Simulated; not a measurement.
# SmS, a composed functional: a self-consistent calculation at fixed positions

Program: an electronic-structure code (development build), plane waves with its own PAW datasets. The cell is a known structure type with other elements put in, then strained and with its atoms displaced. It was generated, and needn't be a real material.

## Input

Lengths are in Å, energies in eV and positions fractional. Keys for the starting density, mixing and convergence are left out.

```yaml
crystal:
  lattice:
    - [-0.014909, 2.869008, 2.859731]
    - [2.774212, 0.003952, 2.840871]
    - [2.798621, 2.874556, -0.020457]
  atoms:
    - { symbol: Sm, position: [0.021832, 0.874901, 0.053502] }
    - { symbol: S, position: [0.466775, 0.519875, 0.510211] }
kpoints:
  mp_grid: { grid: [6, 6, 6], shift: [0.0, 0.5, 0.0] }
magnetization:
  spin_polarized: false
scf:
  occupations: { method: fermi_dirac }
  lower_state_search: "off"
hamiltonian:
  pseudopotentials: { kind: paw }
  xc:
    exchange: { pbe: { weight: 1.0, kappa: 0.633, mu: 0.1404 } }
    correlation: pbe
basis:
  ecutwfc: 420
```

## Result

- Free energy: -9035.3593 eV per cell, -4517.6797 eV per atom (its zero depends on the PAW datasets)
- Energy extrapolated to zero smearing: -9034.9875 eV per cell
- Valence electrons: 22
- k-points at the start of the run: 108
- Spin: not polarised

Electrons near each atom are the smooth valence density's integral over a sphere (radii in Å: Sm 1.40, S 1.32). The spheres may overlap, only waves up to 11 Å⁻¹ are summed, and the values aren't ionic charges.

| Atom | Electrons |
|---|---|
| Sm 1 | 13.84 |
| S 2 | 5.49 |

Long-wave Fourier components of the smooth valence density, as its integral over the cell times exp(-iG·r), in electrons:

| h k l | d, Å | Re | Im |
|---|---|---|---|
| 0 0 1 | 3.300 | 5.86 | -2.94 |
| 1 0 0 | 3.291 | 6.35 | -1.95 |
| 1 1 1 | 3.268 | 5.89 | 2.85 |
| 0 1 0 | 3.262 | 3.62 | 7.08 |
| 1 0 1 | 2.870 | 9.81 | -3.43 |
| 1 1 0 | 2.860 | 9.02 | 5.20 |
| 0 1 1 | 2.794 | 9.51 | 3.05 |
| 0 1 -1 | 2.026 | 3.12 | 4.64 |
| 2 1 1 | 2.025 | 5.95 | 1.10 |
| 1 0 -1 | 2.013 | 5.82 | 1.24 |
| 1 1 2 | 2.005 | 5.89 | -0.16 |
| 1 -1 0 | 1.998 | 3.82 | -3.78 |
| 1 2 1 | 1.985 | 3.05 | 4.38 |
| 1 0 2 | 1.730 | 2.38 | -2.79 |

This state isn't known to be the ground state.
